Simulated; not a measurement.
# Sb2Ni2, r2SCAN: a self-consistent calculation at fixed positions

Program: an electronic-structure code (development build), plane waves with its own PAW datasets. The cell is a known structure type with other elements put in, at an estimated volume. It was generated, and needn't be a real material.

## Input

Lengths are in Å, energies in eV and positions fractional. Keys for the starting density, mixing and convergence are left out.

```yaml
crystal:
  lattice:
    - [1.937393, 3.355661, 0.0]
    - [-1.937393, 3.355661, 0.0]
    - [0.0, 0.0, 5.294263]
  atoms:
    - { symbol: Sb, position: [0.3333, 0.3334, 0.25] }
    - { symbol: Sb, position: [0.6666, 0.6667, 0.75] }
    - { symbol: Ni, position: [0.0, 0.0, 0.0] }
    - { symbol: Ni, position: [0.0, 0.0, 0.5] }
kpoints:
  mp_grid: { grid: [5, 5, 4], shift: [0.0, 0.0, 0.5] }
magnetization:
  spin_polarized: false
scf:
  occupations: { method: fermi_dirac }
  lower_state_search: "off"
hamiltonian:
  pseudopotentials: { kind: paw }
  xc: r2scan
basis:
  ecutwfc: 500
```

## Result

- Free energy: -24689.8366 eV per cell, -6172.4592 eV per atom (its zero depends on the PAW datasets)
- Energy extrapolated to zero smearing: -24689.8080 eV per cell
- Valence electrons: 66
- k-points at the start of the run: 18
- Spin: not polarised

Electrons near each atom are the smooth valence density's integral over a sphere (radii in Å: Sb 1.40, Ni 1.38). The spheres may overlap, only waves up to 11 Å⁻¹ are summed, and the values aren't ionic charges.

| Atom | Electrons |
|---|---|
| Sb 1 | 13.26 |
| Sb 2 | 13.26 |
| Ni 3 | 17.94 |
| Ni 4 | 17.94 |

Long-wave Fourier components of the smooth valence density, as its integral over the cell times exp(-iG·r), in electrons:

| h k l | d, Å | Re | Im |
|---|---|---|---|
| 0 1 0 | 3.356 | 19.1 | 0.00 |
| 1 0 0 | 3.356 | 19.1 | 0.00 |
| 1 1 0 | 3.356 | 19.1 | 0.00 |
| 0 1 1 | 2.834 | -14.6 | 0.00 |
| 0 1 -1 | 2.834 | 14.6 | 0.00 |
| 1 0 1 | 2.834 | -14.6 | 0.00 |
| 1 0 -1 | 2.834 | 14.6 | 0.00 |
| 1 1 1 | 2.834 | 14.6 | 0.00 |
| 1 1 -1 | 2.834 | -14.6 | 0.00 |
| 0 0 2 | 2.647 | 9.72 | 0.00 |
| 0 1 2 | 2.078 | 27.8 | 0.00 |
| 0 1 -2 | 2.078 | 27.8 | 0.00 |
| 1 0 2 | 2.078 | 27.8 | 0.00 |
| 1 0 -2 | 2.078 | 27.8 | 0.00 |

This state isn't known to be the ground state.
